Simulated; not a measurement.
# SCH4, r2SCAN: a self-consistent calculation at fixed positions

Program: an electronic-structure code (development build), plane waves with its own PAW datasets. The system is an isolated atom, molecule or cluster in a periodic box.

## Input

Lengths are in Å, energies in eV and positions fractional. Keys for the starting density, mixing and convergence are left out.

```yaml
crystal:
  lattice:
    - [11.5964, 0.0, 0.0]
    - [0.0, 11.915473, 0.0]
    - [0.0, 0.0, 11.083212]
  atoms:
    - { symbol: S, position: [0.517465484, 0.587407912, 0.482165359] }
    - { symbol: C, position: [0.489326419, 0.438906787, 0.510360777] }
    - { symbol: H, position: [0.592624107, 0.603532817, 0.573761302] }
    - { symbol: H, position: [0.407375893, 0.431809112, 0.551962305] }
    - { symbol: H, position: [0.488348633, 0.396467183, 0.426238698] }
    - { symbol: H, position: [0.554637471, 0.406434969, 0.565410052] }
kpoints:
  mp_grid: { grid: [1, 1, 1], shift: [0.0, 0.0, 0.0] }
magnetization:
  spin_polarized: false
scf:
  occupations: { method: fermi_dirac }
  lower_state_search: "off"
hamiltonian:
  pseudopotentials: { kind: paw }
  xc: r2scan
basis:
  ecutwfc: 500
```

## Result

- Free energy: -1221.8509 eV per cell, -203.6418 eV per atom (its zero depends on the PAW datasets)
- Energy extrapolated to zero smearing: -1221.8509 eV per cell
- Valence electrons: 14
- k-points at the start of the run: 1
- Spin: not polarised

Electrons near each atom are the smooth valence density's integral over a sphere (radii in Å: S 1.32, C 1.06, H 0.66). The spheres may overlap, only waves up to 11 Å⁻¹ are summed, and the values aren't ionic charges.

| Atom | Electrons |
|---|---|
| S 1 | 5.64 |
| C 2 | 4.61 |
| H 3 | 0.76 |
| H 4 | 0.92 |
| H 5 | 0.92 |
| H 6 | 0.93 |

Long-wave Fourier components of the smooth valence density, as its integral over the cell times exp(-iG·r), in electrons:

| h k l | d, Å | Re | Im |
|---|---|---|---|
| 0 1 0 | 11.915 | -11.7 | 0.71 |
| 1 0 0 | 11.596 | -13.0 | 0.59 |
| 0 0 1 | 11.083 | -13.0 | 0.23 |
| 1 1 0 | 8.310 | 10.1 | -1.02 |
| 1 -1 0 | 8.310 | 11.6 | 0.17 |
| 0 1 1 | 8.115 | 11.1 | -0.87 |
| 0 1 -1 | 8.115 | 10.6 | -0.41 |
| 1 0 1 | 8.012 | 12.0 | -0.65 |
| 1 0 -1 | 8.012 | 12.1 | -0.37 |
| 1 1 1 | 6.649 | -9.62 | 1.00 |
| 1 1 -1 | 6.649 | -9.15 | 0.79 |
| 1 -1 1 | 6.649 | -10.5 | 0.04 |
| 1 -1 -1 | 6.649 | -11.0 | -0.37 |
| 0 2 0 | 5.958 | 6.08 | -0.56 |

This state isn't known to be the ground state.
